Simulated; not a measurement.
# SnNb4S8, RPBE: a self-consistent calculation at fixed positions

Program: an electronic-structure code (development build), plane waves with its own PAW datasets. The cell is a known structure type with other elements put in, then strained and with its atoms displaced. It was generated, and needn't be a real material.

## Input

Lengths are in Å, energies in eV and positions fractional. Keys for the starting density, mixing and convergence are left out.

```yaml
crystal:
  lattice:
    - [0.047225, 5.036586, 5.111982]
    - [4.868893, 0.026328, 5.132879]
    - [4.909878, 5.098468, -0.014657]
  atoms:
    - { symbol: Sn, position: [0.01516, 0.961742, 0.011454] }
    - { symbol: Nb, position: [0.579706, 0.620037, 0.611617] }
    - { symbol: Nb, position: [0.188449, 0.590919, 0.614502] }
    - { symbol: Nb, position: [0.574643, 0.588152, 0.193065] }
    - { symbol: Nb, position: [0.56164, 0.217227, 0.619885] }
    - { symbol: S, position: [0.35694, 0.364588, 0.339659] }
    - { symbol: S, position: [0.922714, 0.362879, 0.360333] }
    - { symbol: S, position: [0.368601, 0.360701, 0.921851] }
    - { symbol: S, position: [0.385145, 0.911472, 0.390635] }
    - { symbol: S, position: [0.860207, 0.86272, 0.880863] }
    - { symbol: S, position: [0.389789, 0.855956, 0.879278] }
    - { symbol: S, position: [0.894695, 0.870818, 0.393652] }
    - { symbol: S, position: [0.872555, 0.380773, 0.873519] }
kpoints:
  mp_grid: { grid: [3, 3, 3], shift: [0.0, 0.5, 0.0] }
magnetization:
  spin_polarized: false
scf:
  occupations: { method: fermi_dirac }
  lower_state_search: "off"
hamiltonian:
  pseudopotentials: { kind: paw }
  xc: rpbe
basis:
  ecutwfc: 420
```

## Result

- Free energy: -31521.6750 eV per cell, -2424.7442 eV per atom (its zero depends on the PAW datasets)
- Energy extrapolated to zero smearing: -31521.6009 eV per cell
- Valence electrons: 114
- k-points at the start of the run: 14
- Spin: not polarised

Electrons near each atom are the smooth valence density's integral over a sphere (radii in Å: Sn 1.40, Nb 1.40, S 1.32). The spheres may overlap, only waves up to 11 Å⁻¹ are summed, and the values aren't ionic charges.

| Atom | Electrons |
|---|---|
| Sn 1 | 12.80 |
| Nb 2 | 11.59 |
| Nb 3 | 11.48 |
| Nb 4 | 11.38 |
| Nb 5 | 11.53 |
| S 6 | 5.49 |
| S 7 | 5.26 |
| S 8 | 5.57 |
| S 9 | 5.52 |
| S 10 | 5.50 |
| S 11 | 5.69 |
| S 12 | 5.51 |
| S 13 | 5.43 |

Long-wave Fourier components of the smooth valence density, as its integral over the cell times exp(-iG·r), in electrons:

| h k l | d, Å | Re | Im |
|---|---|---|---|
| 0 0 1 | 5.834 | -7.24 | 8.76 |
| 1 1 1 | 5.813 | -5.61 | -8.08 |
| 0 1 0 | 5.769 | -11.8 | 10.0 |
| 1 0 0 | 5.738 | -12.1 | 1.68 |
| 1 1 0 | 5.130 | 19.3 | 3.51 |
| 1 0 1 | 5.054 | 18.5 | -0.76 |
| 0 1 1 | 4.865 | 16.4 | 0.66 |
| 0 1 -1 | 3.613 | 12.1 | 2.49 |
| 2 1 1 | 3.587 | 11.2 | 0.41 |
| 1 1 2 | 3.537 | 11.0 | -4.13 |
| 1 2 1 | 3.532 | 11.8 | 7.64 |
| 1 0 -1 | 3.528 | 11.7 | 3.12 |
| 1 -1 0 | 3.474 | 13.5 | -1.55 |
| 1 1 -1 | 3.083 | 15.6 | -5.32 |

This state isn't known to be the ground state.
